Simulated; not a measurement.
# Ni2GaMn, PBE +U with spin-orbit coupling: a self-consistent calculation at fixed positions

Program: an electronic-structure code (development build), plane waves with its own PAW datasets. The cell is a known structure type with other elements put in, then strained and with its atoms displaced. It was generated, and needn't be a real material.

## Input

Lengths are in Å, energies in eV and positions fractional. Keys for the starting density, mixing and convergence are left out.

```yaml
crystal:
  lattice:
    - [-0.013584, 2.913038, 2.882181]
    - [2.908416, -0.0055, 2.874097]
    - [2.923249, 2.919787, -0.020333]
  atoms:
    - { symbol: Ni, position: [0.216982, 0.279377, 0.216085], spin: 2, spin_axis: [0.70752, 0.70668, -0.00492] }
    - { symbol: Ni, position: [0.76793, 0.717227, 0.738714], spin: -2, spin_axis: [0.70752, 0.70668, -0.00492] }
    - { symbol: Ga, position: [0.520187, 0.462875, 0.492421] }
    - { symbol: Mn, position: [0.014916, 0.974239, 0.032744], spin: 4.5, spin_axis: [0.70752, 0.70668, -0.00492] }
kpoints:
  mp_grid: { grid: [5, 5, 5], shift: [0.0, 0.5, 0.5] }
magnetization:
  noncollinear: true
  spin_orbit: true
scf:
  occupations: { method: fermi_dirac }
hamiltonian:
  pseudopotentials: { kind: paw_fr }
  xc: pbe
  hubbard:
    projectors: all-electron-ortho-atomic
    sites:
      - { species: Mn, l: d, u: 3.72, j: 0.87 }
      - { species: Ni, l: d, u: 7.73, j: 0.9 }
basis:
  ecutwfc: 420
```

## Result

- Free energy: -19356.0859 eV per cell, -4839.0215 eV per atom (its zero depends on the PAW datasets)
- Energy extrapolated to zero smearing: -19356.0668 eV per cell
- Valence electrons: 64
- k-points at the start of the run: 125
- Spin: spinor wavefunctions
- Total spin moment of the cell: about (2.2, 0.8, 3.5) μB

Electrons near each atom are the smooth valence density's integral over a sphere (radii in Å: Ni 1.38, Ga 1.40, Mn 1.40). The spheres may overlap, only waves up to 11 Å⁻¹ are summed, and the values aren't ionic charges. The spin moments are the program's own, under a smooth weight round each atom that overlaps its neighbours', so an atom can show some of a neighbour's spin and they needn't add up to the total.

| Atom | Electrons | Spin moment (x, y, z), μB |
|---|---|---|
| Ni 1 | 17.91 | 0.10, 0.04, 0.20 |
| Ni 2 | 17.89 | 0.11, 0.04, 0.17 |
| Ga 3 | 12.49 | -0.03, -0.01, -0.05 |
| Mn 4 | 14.53 | 1.90, 0.69, 3.09 |

Eigenvalues of the Hubbard occupation matrices (spin and orbital together):

- Ni 1 3d: 0.09 0.95 0.95 0.96 0.96 0.96 0.97 0.97 0.97 0.99
- Ni 2 3d: 0.07 0.95 0.95 0.95 0.96 0.96 0.97 0.97 0.98 0.99
- Mn 4 3d: 0.11 0.12 0.16 0.17 0.19 0.97 0.97 0.97 0.97 0.97

Long-wave Fourier components of the smooth valence density, as its integral over the cell times exp(-iG·r), in electrons:

| h k l | d, Å | Re | Im |
|---|---|---|---|
| 0 0 1 | 3.376 | 3.20 | -2.46 |
| 1 0 0 | 3.366 | 6.01 | 0.41 |
| 0 1 0 | 3.353 | -4.07 | -0.51 |
| 1 1 1 | 3.345 | 0.39 | -3.22 |
| 0 1 1 | 2.922 | -7.60 | -2.03 |
| 1 0 1 | 2.919 | -7.04 | -8.69 |
| 1 1 0 | 2.888 | -7.75 | 0.08 |
| 1 1 2 | 2.066 | 34.4 | 5.99 |
| 1 -1 0 | 2.065 | 34.3 | -3.71 |
| 1 0 -1 | 2.064 | 36.0 | -2.38 |
| 0 1 -1 | 2.058 | 34.7 | 1.34 |
| 2 1 1 | 2.049 | 34.8 | 3.57 |
| 1 2 1 | 2.044 | 34.8 | 7.26 |
| 0 1 2 | 1.766 | 1.44 | -3.36 |

This state isn't known to be the ground state.
